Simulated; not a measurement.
# Ni3Ce, r2SCAN: a self-consistent calculation at fixed positions

Program: an electronic-structure code (development build), plane waves with its own PAW datasets. The cell is a known structure type with other elements put in, at an estimated volume. It was generated, and needn't be a real material.

## Input

Lengths are in Å, energies in eV and positions fractional. Keys for the starting density, mixing and convergence are left out.

```yaml
crystal:
  lattice:
    - [3.835394, 0.0, 0.0]
    - [0.0, 3.835394, 0.0]
    - [0.0, 0.0, 3.835394]
  atoms:
    - { symbol: Ni, position: [0.0, 0.5, 0.5] }
    - { symbol: Ni, position: [0.5, 0.0, 0.5] }
    - { symbol: Ni, position: [0.5, 0.5, 0.0] }
    - { symbol: Ce, position: [0.0, 0.0, 0.0] }
kpoints:
  mp_grid: { grid: [5, 5, 5], shift: [0.0, 0.0, 0.0] }
magnetization:
  spin_polarized: false
scf:
  occupations: { method: cold, width: 0.0136 }
  lower_state_search: standard
hamiltonian:
  pseudopotentials: { kind: paw }
  xc: r2scan
basis:
  ecutwfc: 500
```

## Result

- Free energy: -24126.3448 eV per cell, -6031.5862 eV per atom (its zero depends on the PAW datasets)
- Energy extrapolated to zero smearing: -24126.3446 eV per cell
- Valence electrons: 66
- k-points at the start of the run: 10
- Spin: not polarised

Electrons near each atom are the smooth valence density's integral over a sphere (radii in Å: Ni 1.38, Ce 1.40). The spheres may overlap, only waves up to 11 Å⁻¹ are summed, and the values aren't ionic charges.

| Atom | Electrons |
|---|---|
| Ni 1 | 17.84 |
| Ni 2 | 17.84 |
| Ni 3 | 17.84 |
| Ce 4 | 9.75 |

Long-wave Fourier components of the smooth valence density, as the integral over the cell of the density times exp(-iG·r), in electrons:

| h k l | d, Å | Re | Im |
|---|---|---|---|
| 0 0 1 | 3.835 | -8.60 | 0.00 |
| 0 1 0 | 3.835 | -8.60 | 0.00 |
| 1 0 0 | 3.835 | -8.60 | 0.00 |
| 0 1 1 | 2.712 | -9.21 | 0.00 |
| 0 1 -1 | 2.712 | -9.21 | 0.00 |
| 1 0 1 | 2.712 | -9.21 | 0.00 |
| 1 0 -1 | 2.712 | -9.21 | 0.00 |
| 1 1 0 | 2.712 | -9.21 | 0.00 |
| 1 -1 0 | 2.712 | -9.21 | 0.00 |
| 1 1 1 | 2.214 | 36.1 | 0.00 |
| 1 1 -1 | 2.214 | 36.1 | 0.00 |
| 1 -1 1 | 2.214 | 36.1 | 0.00 |
| 1 -1 -1 | 2.214 | 36.1 | 0.00 |
| 0 0 2 | 1.918 | 31.5 | 0.00 |

This state isn't known to be the ground state. Spin polarisation was switched off, and a magnetic state may lie much lower.
